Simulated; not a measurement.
# Li8In4, r2SCAN: a self-consistent calculation at fixed positions

Program: an electronic-structure code (development build), plane waves with its own PAW datasets. The cell is a known structure type with other elements put in, then strained and with its atoms displaced. It was generated, and needn't be a real material.

## Input

Lengths are in Å, energies in eV and positions fractional. Keys for the starting density, mixing and convergence are left out.

```yaml
crystal:
  lattice:
    - [2.494758, 4.370121, 0.05617]
    - [-2.604528, 4.433497, -0.075242]
    - [0.215837, -0.018085, 8.43283]
  atoms:
    - { symbol: Li, position: [0.000528, 0.995343, 0.998394] }
    - { symbol: Li, position: [0.995426, 0.002755, 0.49646] }
    - { symbol: Li, position: [0.837044, 0.805411, 0.252934] }
    - { symbol: Li, position: [0.168176, 0.659853, 0.744224] }
    - { symbol: Li, position: [0.333253, 0.837825, 0.24945] }
    - { symbol: Li, position: [0.173919, 0.188468, 0.759158] }
    - { symbol: Li, position: [0.823845, 0.345722, 0.245425] }
    - { symbol: Li, position: [0.673137, 0.175539, 0.756629] }
    - { symbol: In, position: [0.333482, 0.336402, 0.060798] }
    - { symbol: In, position: [0.674739, 0.645124, 0.565079] }
    - { symbol: In, position: [0.322135, 0.350843, 0.430644] }
    - { symbol: In, position: [0.684457, 0.664817, 0.936907] }
kpoints:
  mp_grid: { grid: [4, 4, 2], shift: [0.0, 0.0, 0.0] }
magnetization:
  spin_polarized: false
scf:
  occupations: { method: fermi_dirac, width: 0.1397 }
  lower_state_search: "off"
hamiltonian:
  pseudopotentials: { kind: paw }
  xc: r2scan
basis:
  ecutwfc: 500
```

## Result

- Free energy: -24090.0266 eV per cell, -2007.5022 eV per atom (its zero depends on the PAW datasets)
- Energy extrapolated to zero smearing: -24089.9221 eV per cell
- Valence electrons: 76
- k-points at the start of the run: 20
- Spin: not polarised

Electrons near each atom are the smooth valence density's integral over a sphere (radii in Å: Li 1.40, In 1.40). The spheres may overlap, only waves up to 11 Å⁻¹ are summed, and the values aren't ionic charges.

| Atom | Electrons |
|---|---|
| Li 1 | 2.83 |
| Li 2 | 2.81 |
| Li 3 | 2.87 |
| Li 4 | 2.87 |
| Li 5 | 2.85 |
| Li 6 | 2.86 |
| Li 7 | 2.87 |
| Li 8 | 2.86 |
| In 9 | 11.52 |
| In 10 | 11.50 |
| In 11 | 11.51 |
| In 12 | 11.52 |

Long-wave Fourier components of the smooth valence density, as its integral over the cell times exp(-iG·r), in electrons:

| h k l | d, Å | Re | Im |
|---|---|---|---|
| 0 0 1 | 8.424 | 0.53 | -0.17 |
| 0 1 0 | 4.456 | -16.1 | -0.10 |
| 1 1 0 | 4.401 | -13.0 | 0.43 |
| 1 0 0 | 4.362 | -10.8 | 0.50 |
| 0 0 2 | 4.212 | 17.5 | 0.92 |
| 0 1 -1 | 4.017 | 9.49 | -0.18 |
| 1 0 1 | 3.942 | -9.48 | 0.71 |
| 1 1 -1 | 3.906 | -10.2 | 0.75 |
| 1 1 1 | 3.895 | 6.96 | 0.66 |
| 0 1 1 | 3.865 | -6.40 | -0.23 |
| 1 0 -1 | 3.808 | 8.92 | 0.01 |
| 0 1 -2 | 3.135 | -9.67 | -0.25 |
| 1 0 2 | 3.096 | -7.14 | 0.94 |
| 1 1 -2 | 3.048 | -6.90 | 1.33 |

This state isn't known to be the ground state.
